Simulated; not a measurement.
# PbOGa3, r2SCAN: a self-consistent calculation at fixed positions

Program: an electronic-structure code (development build), plane waves with its own PAW datasets. The cell is a known structure type with other elements put in, then strained and with its atoms displaced. It was generated, and needn't be a real material.

## Input

Lengths are in Å, energies in eV and positions fractional. Keys for the starting density, mixing and convergence are left out.

```yaml
crystal:
  lattice:
    - [4.525316, -0.025431, 0.034487]
    - [-0.025431, 4.57068, -0.017653]
    - [0.034487, -0.017653, 4.444873]
  atoms:
    - { symbol: Pb, position: [0.003383, 0.005045, 0.000666] }
    - { symbol: O, position: [0.502349, 0.496824, 0.517388] }
    - { symbol: Ga, position: [0.000726, 0.496139, 0.498452] }
    - { symbol: Ga, position: [0.496683, 0.998371, 0.504424] }
    - { symbol: Ga, position: [0.514128, 0.496177, 0.001081] }
kpoints:
  mp_grid: { grid: [4, 4, 4], shift: [0.5, 0.5, 0.5] }
magnetization:
  spin_polarized: false
scf:
  occupations: { method: cold, width: 0.1086 }
  lower_state_search: "off"
hamiltonian:
  pseudopotentials: { kind: paw }
  xc: r2scan
basis:
  ecutwfc: 500
```

## Result

- Free energy: -23858.2477 eV per cell, -4771.6495 eV per atom (its zero depends on the PAW datasets)
- Energy extrapolated to zero smearing: -23858.2439 eV per cell
- Valence electrons: 59
- k-points at the start of the run: 32
- Spin: not polarised

Electrons near each atom are the smooth valence density's integral over a sphere (radii in Å: Pb 1.40, O 0.95, Ga 1.40). The spheres may overlap, only waves up to 11 Å⁻¹ are summed, and the values aren't ionic charges.

| Atom | Electrons |
|---|---|
| Pb 1 | 12.09 |
| O 2 | 5.64 |
| Ga 3 | 11.84 |
| Ga 4 | 11.83 |
| Ga 5 | 11.87 |

Long-wave Fourier components of the smooth valence density, as its integral over the cell times exp(-iG·r), in electrons:

| h k l | d, Å | Re | Im |
|---|---|---|---|
| 0 1 0 | 4.570 | -5.73 | -0.84 |
| 1 0 0 | 4.525 | -5.71 | 0.54 |
| 0 0 1 | 4.444 | -5.74 | 0.64 |
| 1 -1 0 | 3.233 | 3.24 | -0.97 |
| 0 1 -1 | 3.199 | 3.21 | -0.14 |
| 1 1 0 | 3.198 | 3.22 | -1.48 |
| 1 0 1 | 3.195 | 3.24 | 0.02 |
| 0 1 1 | 3.174 | 3.18 | -0.37 |
| 1 0 -1 | 3.147 | 3.16 | 1.64 |
| 1 -1 1 | 2.635 | 27.5 | -0.69 |
| 1 1 1 | 2.602 | 27.2 | -0.27 |
| 1 -1 -1 | 2.595 | 27.1 | -1.10 |
| 1 1 -1 | 2.589 | 27.1 | -0.68 |
| 0 2 0 | 2.285 | 31.8 | 0.71 |

This state isn't known to be the ground state.
